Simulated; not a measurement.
# K2OsBr6, r2SCAN: a self-consistent calculation at fixed positions

Program: an electronic-structure code (development build), plane waves with its own PAW datasets. The cell is strained, with displaced atoms. It was generated, and needn't be a real material.

## Input

Lengths are in Å, energies in eV and positions fractional. Keys for the starting density, mixing and convergence are left out.

```yaml
crystal:
  lattice:
    - [0.087603, 5.061029, 4.920699]
    - [5.368445, 0.181677, 4.826625]
    - [5.614328, 5.212839, -0.064207]
  atoms:
    - { symbol: K, position: [0.255626, 0.251852, 0.249025] }
    - { symbol: K, position: [0.744754, 0.754758, 0.75075] }
    - { symbol: Os, position: [0.004699, 0.98807, 0.014932] }
    - { symbol: Br, position: [0.769449, 0.23784, 0.249058] }
    - { symbol: Br, position: [0.242154, 0.767306, 0.245279] }
    - { symbol: Br, position: [0.229464, 0.76877, 0.746333] }
    - { symbol: Br, position: [0.760278, 0.251731, 0.746076] }
    - { symbol: Br, position: [0.239931, 0.231082, 0.773681] }
    - { symbol: Br, position: [0.757201, 0.776054, 0.237325] }
kpoints:
  mp_grid: { grid: [3, 3, 3], shift: [0.5, 0.0, 0.0] }
magnetization:
  spin_polarized: false
scf:
  occupations: { method: fermi_dirac }
  lower_state_search: "off"
hamiltonian:
  pseudopotentials: { kind: paw }
  xc: r2scan
basis:
  ecutwfc: 500
```

## Result

- Free energy: -31248.0989 eV per cell, -3472.0110 eV per atom (its zero depends on the PAW datasets)
- Energy extrapolated to zero smearing: -31247.9600 eV per cell
- Valence electrons: 76
- k-points at the start of the run: 14
- Spin: not polarised

Electrons near each atom are the smooth valence density's integral over a sphere (radii in Å: K 1.40, Os 1.40, Br 1.40). The spheres may overlap, only waves up to 11 Å⁻¹ are summed, and the values aren't ionic charges.

| Atom | Electrons |
|---|---|
| K 1 | 7.79 |
| K 2 | 7.79 |
| Os 3 | 14.92 |
| Br 4 | 6.09 |
| Br 5 | 6.21 |
| Br 6 | 6.08 |
| Br 7 | 6.11 |
| Br 8 | 6.22 |
| Br 9 | 6.29 |

Long-wave Fourier components of the smooth valence density, as the integral over the cell of the density times exp(-iG·r), in electrons:

| h k l | d, Å | Re | Im |
|---|---|---|---|
| 0 0 1 | 6.074 | 14.9 | -1.22 |
| 1 1 1 | 5.980 | 14.5 | -0.68 |
| 1 0 0 | 5.859 | 15.6 | -0.38 |
| 0 1 0 | 5.717 | 16.6 | 0.82 |
| 0 1 1 | 5.437 | 9.45 | -0.85 |
| 1 0 1 | 5.038 | 8.87 | -1.86 |
| 1 1 0 | 4.904 | 9.25 | 0.16 |
| 1 1 2 | 3.819 | 14.5 | -2.47 |
| 1 0 -1 | 3.699 | 14.7 | 0.16 |
| 1 2 1 | 3.587 | 14.6 | -0.25 |
| 1 -1 0 | 3.583 | 14.5 | -1.22 |
| 2 1 1 | 3.527 | 14.2 | -0.43 |
| 0 1 -1 | 3.501 | 14.3 | 1.82 |
| 0 1 2 | 3.310 | 9.38 | -1.16 |

This state isn't known to be the ground state.
